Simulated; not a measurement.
# Cu2FeSnS4, BLYP with spin-orbit coupling: a self-consistent calculation at fixed positions

Program: an electronic-structure code (development build), plane waves with its own PAW datasets. The cell is strained, with displaced atoms. It was generated, and needn't be a real material.

## Input

Lengths are in Å, energies in eV and positions fractional. Keys for the starting density, mixing and convergence are left out.

```yaml
crystal:
  lattice:
    - [0.038633, 5.475278, -0.026711]
    - [5.443644, 0.038633, -0.011608]
    - [2.752562, 2.783242, -5.485675]
  atoms:
    - { symbol: Cu, position: [0.706374, 0.223147, 0.543841] }
    - { symbol: Cu, position: [0.246247, 0.785549, 0.515244] }
    - { symbol: Fe, position: [0.009486, 0.012679, 0.004974] }
    - { symbol: Sn, position: [0.495912, 0.471095, 0.993315] }
    - { symbol: S, position: [0.597322, 0.581837, 0.243338] }
    - { symbol: S, position: [0.367804, 0.878415, 0.745771] }
    - { symbol: S, position: [0.11091, 0.173315, 0.269328] }
    - { symbol: S, position: [0.908821, 0.371281, 0.742395] }
kpoints:
  mp_grid: { grid: [4, 4, 4], shift: [0.0, 0.5, 0.5] }
magnetization:
  noncollinear: true
  spin_orbit: true
scf:
  occupations: { method: fermi_dirac }
hamiltonian:
  pseudopotentials: { kind: paw_fr }
  xc: blyp
basis:
  ecutwfc: 420
```

## Result

- Free energy: -27426.7091 eV per cell, -3428.3386 eV per atom (its zero depends on the PAW datasets)
- Energy extrapolated to zero smearing: -27426.5556 eV per cell
- Valence electrons: 92
- k-points at the start of the run: 32
- Spin: spinor wavefunctions, with every site's spin moment under 0.01 μB

Electrons near each atom are the smooth valence density's integral over a sphere (radii in Å: Cu 1.40, Fe 1.40, Sn 1.40, S 1.32). The spheres may overlap, only waves up to 11 Å⁻¹ are summed, and the values aren't ionic charges.

| Atom | Electrons |
|---|---|
| Cu 1 | 18.72 |
| Cu 2 | 18.61 |
| Fe 3 | 15.37 |
| Sn 4 | 12.68 |
| S 5 | 5.42 |
| S 6 | 5.59 |
| S 7 | 5.55 |
| S 8 | 5.45 |

Long-wave Fourier components of the smooth valence density, as the integral over the cell of the density times exp(-iG·r), in electrons:

| h k l | d, Å | Re | Im |
|---|---|---|---|
| 0 0 1 | 5.466 | -9.00 | 6.40 |
| 1 0 1 | 4.914 | 4.04 | -0.57 |
| 0 1 1 | 4.881 | -2.33 | -0.54 |
| 1 0 0 | 4.876 | -0.80 | -2.90 |
| 0 1 0 | 4.865 | 7.99 | -5.12 |
| 1 1 1 | 3.888 | -8.52 | 1.35 |
| 1 -1 0 | 3.833 | -9.19 | -5.16 |
| 1 1 2 | 3.183 | 48.1 | 3.72 |
| 1 1 0 | 3.154 | 48.0 | -7.61 |
| 1 -1 1 | 3.144 | 49.8 | -12.6 |
| 1 -1 -1 | 3.133 | 47.3 | 20.4 |
| 1 0 2 | 3.047 | 5.20 | -1.35 |
| 0 1 2 | 3.034 | 5.62 | -2.27 |
| 0 1 -1 | 3.022 | -4.00 | -3.89 |

This state isn't known to be the ground state.
